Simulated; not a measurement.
# TlSbS2, PBE: a self-consistent calculation at fixed positions

Program: an electronic-structure code (development build), plane waves with its own PAW datasets. The cell is a known structure type with other elements put in, then strained and with its atoms displaced. It was generated, and needn't be a real material.

## Input

Lengths are in Å, energies in eV and positions fractional. Keys for the starting density, mixing and convergence are left out.

```yaml
crystal:
  lattice:
    - [2.026254, 3.517095, -0.04145]
    - [-2.048295, 3.52982, -0.00221]
    - [-0.06236, -2.39375, 7.396234]
  atoms:
    - { symbol: Tl, position: [0.482591, 0.516264, 0.496764] }
    - { symbol: Sb, position: [0.021039, 0.00462, 0.009736] }
    - { symbol: S, position: [0.254312, 0.260904, 0.787198] }
    - { symbol: S, position: [0.748967, 0.737827, 0.217161] }
kpoints:
  mp_grid: { grid: [5, 5, 3], shift: [0.5, 0.0, 0.0] }
magnetization:
  spin_polarized: false
scf:
  occupations: { method: fermi_dirac }
  lower_state_search: "off"
hamiltonian:
  pseudopotentials: { kind: paw }
  xc: pbe
basis:
  ecutwfc: 420
```

## Result

- Free energy: -19733.9930 eV per cell, -4933.4983 eV per atom (its zero depends on the PAW datasets)
- Energy extrapolated to zero smearing: -19733.9922 eV per cell
- Valence electrons: 40
- k-points at the start of the run: 38
- Spin: not polarised

Electrons near each atom are the smooth valence density's integral over a sphere (radii in Å: Tl 1.40, Sb 1.40, S 1.32). The spheres may overlap, only waves up to 11 Å⁻¹ are summed, and the values aren't ionic charges.

| Atom | Electrons |
|---|---|
| Tl 1 | 11.17 |
| Sb 2 | 12.79 |
| S 3 | 5.17 |
| S 4 | 5.22 |

Long-wave Fourier components of the smooth valence density, as its integral over the cell times exp(-iG·r), in electrons:

| h k l | d, Å | Re | Im |
|---|---|---|---|
| 0 0 1 | 7.380 | 4.20 | -1.06 |
| 0 0 2 | 3.690 | 12.0 | -0.72 |
| 0 1 0 | 3.498 | 1.37 | 0.53 |
| 1 1 -1 | 3.486 | 0.90 | -0.86 |
| 1 0 0 | 3.461 | 1.67 | -2.11 |
| 1 0 -1 | 3.374 | 11.1 | -0.01 |
| 0 1 -1 | 3.359 | 11.0 | -0.74 |
| 1 1 0 | 3.345 | 10.9 | -1.43 |
| 0 1 1 | 2.994 | 20.7 | -1.39 |
| 1 1 -2 | 2.989 | 20.6 | -0.45 |
| 1 0 1 | 2.938 | 20.1 | -0.89 |
| 1 0 -2 | 2.785 | 0.03 | -0.55 |
| 0 1 -2 | 2.750 | 0.33 | 1.60 |
| 1 1 1 | 2.741 | 0.36 | -1.94 |

This state isn't known to be the ground state.
